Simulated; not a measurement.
# Cl2Pb, r2SCAN with spin-orbit coupling: a self-consistent calculation at fixed positions

Program: an electronic-structure code (development build), plane waves with its own PAW datasets. The cell is a known structure type with other elements put in, then strained and with its atoms displaced. It was generated, and needn't be a real material.

## Input

Lengths are in Å, energies in eV and positions fractional. Keys for the starting density, mixing and convergence are left out.

```yaml
crystal:
  lattice:
    - [-0.019136, 3.631168, 3.490035]
    - [3.550106, -0.077623, 3.548522]
    - [3.527233, 3.666783, -0.054751]
  atoms:
    - { symbol: Cl, position: [0.259697, 0.202581, 0.222501] }
    - { symbol: Cl, position: [0.733529, 0.77939, 0.692268] }
    - { symbol: Pb, position: [0.955046, 0.969998, 0.021916] }
kpoints:
  mp_grid: { grid: [5, 4, 4], shift: [0.5, 0.0, 0.0] }
magnetization:
  noncollinear: true
  spin_orbit: true
scf:
  occupations: { method: methfessel_paxton, width: 0.1745 }
hamiltonian:
  pseudopotentials: { kind: paw_fr }
  xc: r2scan
basis:
  ecutwfc: 500
```

## Result

- Free energy: -14057.4489 eV per cell, -4685.8163 eV per atom (its zero depends on the PAW datasets)
- Energy extrapolated to zero smearing: -14057.4489 eV per cell
- Valence electrons: 28
- k-points at the start of the run: 42
- Spin: spinor wavefunctions, with every site's spin moment under 0.01 μB

Electrons near each atom are the smooth valence density's integral over a sphere (radii in Å: Cl 1.28, Pb 1.40). The spheres may overlap, only waves up to 11 Å⁻¹ are summed, and the values aren't ionic charges.

| Atom | Electrons |
|---|---|
| Cl 1 | 6.19 |
| Cl 2 | 6.20 |
| Pb 3 | 11.71 |

Long-wave Fourier components of the smooth valence density, as its integral over the cell times exp(-iG·r), in electrons:

| h k l | d, Å | Re | Im |
|---|---|---|---|
| 0 1 0 | 4.208 | 11.9 | 1.93 |
| 0 0 1 | 4.173 | 8.58 | -1.50 |
| 1 0 0 | 4.119 | 8.33 | 2.59 |
| 1 1 1 | 4.091 | 8.37 | 2.90 |
| 1 0 1 | 3.686 | 0.24 | -1.26 |
| 0 1 1 | 3.548 | 0.47 | -2.31 |
| 1 1 0 | 3.545 | -0.86 | 3.25 |
| 0 1 -1 | 2.596 | 11.1 | 0.93 |
| 1 -1 0 | 2.571 | 11.4 | 0.39 |
| 1 1 2 | 2.542 | 10.4 | 4.27 |
| 2 1 1 | 2.516 | 9.83 | 5.38 |
| 1 2 1 | 2.509 | 9.83 | 4.98 |
| 1 0 -1 | 2.507 | 10.5 | 1.19 |
| 1 -1 1 | 2.234 | 3.68 | -0.59 |

This state isn't known to be the ground state.
